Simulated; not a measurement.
# CuTaSr2O6, r2SCAN: a self-consistent calculation at fixed positions

Program: an electronic-structure code (development build), plane waves with its own PAW datasets. The cell is a known structure type with other elements put in, at an estimated volume. It was generated, and needn't be a real material.

## Input

Lengths are in Å, energies in eV and positions fractional. Keys for the starting density, mixing and convergence are left out.

```yaml
crystal:
  lattice:
    - [0.0, 3.90957456, 3.90957456]
    - [3.90957456, 0.0, 3.90957456]
    - [3.90957456, 3.90957456, 0.0]
  atoms:
    - { symbol: Cu, position: [0.0, 0.0, 0.0], spin: 2.0 }
    - { symbol: Ta, position: [0.5, 0.5, 0.5] }
    - { symbol: Sr, position: [0.25, 0.25, 0.25] }
    - { symbol: Sr, position: [0.75, 0.75, 0.75] }
    - { symbol: O, position: [0.754503396, 0.245496604, 0.245496604] }
    - { symbol: O, position: [0.245496604, 0.754503396, 0.754503396] }
    - { symbol: O, position: [0.245496604, 0.754503396, 0.245496604] }
    - { symbol: O, position: [0.754503396, 0.245496604, 0.754503396] }
    - { symbol: O, position: [0.245496604, 0.245496604, 0.754503396] }
    - { symbol: O, position: [0.754503396, 0.754503396, 0.245496604] }
kpoints:
  mp_grid: { grid: [4, 4, 4], shift: [0.0, 0.0, 0.0] }
magnetization:
  spin_polarized: true
scf:
  occupations: { method: fermi_dirac, width: 0.0251 }
hamiltonian:
  pseudopotentials: { kind: paw }
  xc: r2scan
basis:
  ecutwfc: 500
```

## Result

- Free energy: -27107.7822 eV per cell, -2710.7782 eV per atom (its zero depends on the PAW datasets)
- Energy extrapolated to zero smearing: -27107.7822 eV per cell
- Valence electrons: 88
- k-points at the start of the run: 8
- Spin: collinear
- Total spin moment of the cell: about 2.0 μB

Electrons near each atom are the smooth valence density's integral over a sphere (radii in Å: Cu 1.40, Ta 1.40, Sr 1.40, O 0.95). The spheres may overlap, only waves up to 11 Å⁻¹ are summed, and the values aren't ionic charges. The spin moments are the program's own, from other spheres that don't overlap.

| Atom | Electrons | Spin moment, μB |
|---|---|---|
| Cu 1 | 19.73 | 1.12 |
| Ta 2 | 11.89 | 0.04 |
| Sr 3 | 8.04 | 0.00 |
| Sr 4 | 8.04 | 0.00 |
| O 5 | 5.78 | 0.14 |
| O 6 | 5.78 | 0.14 |
| O 7 | 5.78 | 0.14 |
| O 8 | 5.78 | 0.14 |
| O 9 | 5.78 | 0.14 |
| O 10 | 5.78 | 0.14 |

Long-wave Fourier components of the smooth valence density, as its integral over the cell times exp(-iG·r), in electrons:

| h k l | d, Å | Re | Im |
|---|---|---|---|
| 0 0 1 | 4.514 | 8.24 | 0.00 |
| 0 1 0 | 4.514 | 8.24 | 0.00 |
| 1 0 0 | 4.514 | 8.24 | 0.00 |
| 1 1 1 | 4.514 | 8.24 | 0.00 |
| 0 1 1 | 3.910 | 22.2 | 0.00 |
| 1 0 1 | 3.910 | 22.2 | 0.00 |
| 1 1 0 | 3.910 | 22.2 | 0.00 |
| 1 1 2 | 2.764 | 19.3 | 0.00 |
| 1 -1 0 | 2.764 | 19.3 | 0.00 |
| 0 1 -1 | 2.764 | 19.3 | 0.00 |
| 1 0 -1 | 2.764 | 19.3 | 0.00 |
| 1 2 1 | 2.764 | 19.3 | 0.00 |
| 2 1 1 | 2.764 | 19.3 | 0.00 |
| 0 1 2 | 2.358 | 7.76 | 0.00 |

This state isn't known to be the ground state.
